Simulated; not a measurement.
# ReSbSr2B6, LDA: a self-consistent calculation at fixed positions

Program: an electronic-structure code (development build), plane waves with its own PAW datasets. The cell is a known structure type with other elements put in, then strained and with its atoms displaced. It was generated, and needn't be a real material.

## Input

Lengths are in Å, energies in eV and positions fractional. Keys for the starting density, mixing and convergence are left out.

```yaml
crystal:
  lattice:
    - [-0.023857, 4.117638, 4.098024]
    - [3.985555, 0.037735, 4.036432]
    - [3.980405, 4.050895, 0.042885]
  atoms:
    - { symbol: Re, position: [0.975412, 0.999002, 0.006842] }
    - { symbol: Sb, position: [0.51129, 0.498461, 0.506127] }
    - { symbol: Sr, position: [0.244513, 0.250539, 0.297784] }
    - { symbol: Sr, position: [0.768612, 0.749945, 0.752787] }
    - { symbol: B, position: [0.765876, 0.228249, 0.280795] }
    - { symbol: B, position: [0.252131, 0.728742, 0.242447] }
    - { symbol: B, position: [0.260204, 0.746238, 0.69865] }
    - { symbol: B, position: [0.737325, 0.258388, 0.733554] }
    - { symbol: B, position: [0.243881, 0.226239, 0.742001] }
    - { symbol: B, position: [0.744657, 0.77713, 0.199235] }
kpoints:
  mp_grid: { grid: [4, 4, 4], shift: [0.0, 0.5, 0.5] }
magnetization:
  spin_polarized: false
scf:
  occupations: { method: gaussian, width: 0.1395 }
  lower_state_search: "off"
hamiltonian:
  pseudopotentials: { kind: paw }
  xc: lda
basis:
  ecutwfc: 420
```

## Result

- Free energy: -24715.0151 eV per cell, -2471.5015 eV per atom (its zero depends on the PAW datasets)
- Energy extrapolated to zero smearing: -24714.9861 eV per cell
- Valence electrons: 68
- k-points at the start of the run: 32
- Spin: not polarised

Electrons near each atom are the smooth valence density's integral over a sphere (radii in Å: Re 1.40, Sb 1.40, Sr 1.40, B 1.15). The spheres may overlap, only waves up to 11 Å⁻¹ are summed, and the values aren't ionic charges.

| Atom | Electrons |
|---|---|
| Re 1 | 14.64 |
| Sb 2 | 14.70 |
| Sr 3 | 8.35 |
| Sr 4 | 8.31 |
| B 5 | 2.99 |
| B 6 | 2.79 |
| B 7 | 3.16 |
| B 8 | 3.16 |
| B 9 | 2.85 |
| B 10 | 3.23 |

Long-wave Fourier components of the smooth valence density, as its integral over the cell times exp(-iG·r), in electrons:

| h k l | d, Å | Re | Im |
|---|---|---|---|
| 1 0 0 | 4.717 | 0.78 | 2.59 |
| 1 1 1 | 4.680 | 0.08 | 2.38 |
| 0 1 0 | 4.623 | 0.41 | -0.03 |
| 0 0 1 | 4.615 | -2.73 | 0.30 |
| 1 0 1 | 4.064 | 12.8 | 2.95 |
| 1 1 0 | 4.045 | 12.8 | 1.82 |
| 0 1 1 | 3.995 | 13.0 | 1.85 |
| 2 1 1 | 2.905 | 22.4 | -2.60 |
| 1 -1 0 | 2.859 | 22.4 | 0.69 |
| 1 0 -1 | 2.849 | 22.2 | 2.96 |
| 1 1 2 | 2.839 | 21.7 | -3.54 |
| 1 2 1 | 2.836 | 22.1 | -1.94 |
| 0 1 -1 | 2.831 | 22.2 | 2.76 |
| 2 0 1 | 2.469 | -0.63 | 2.95 |

This state isn't known to be the ground state.
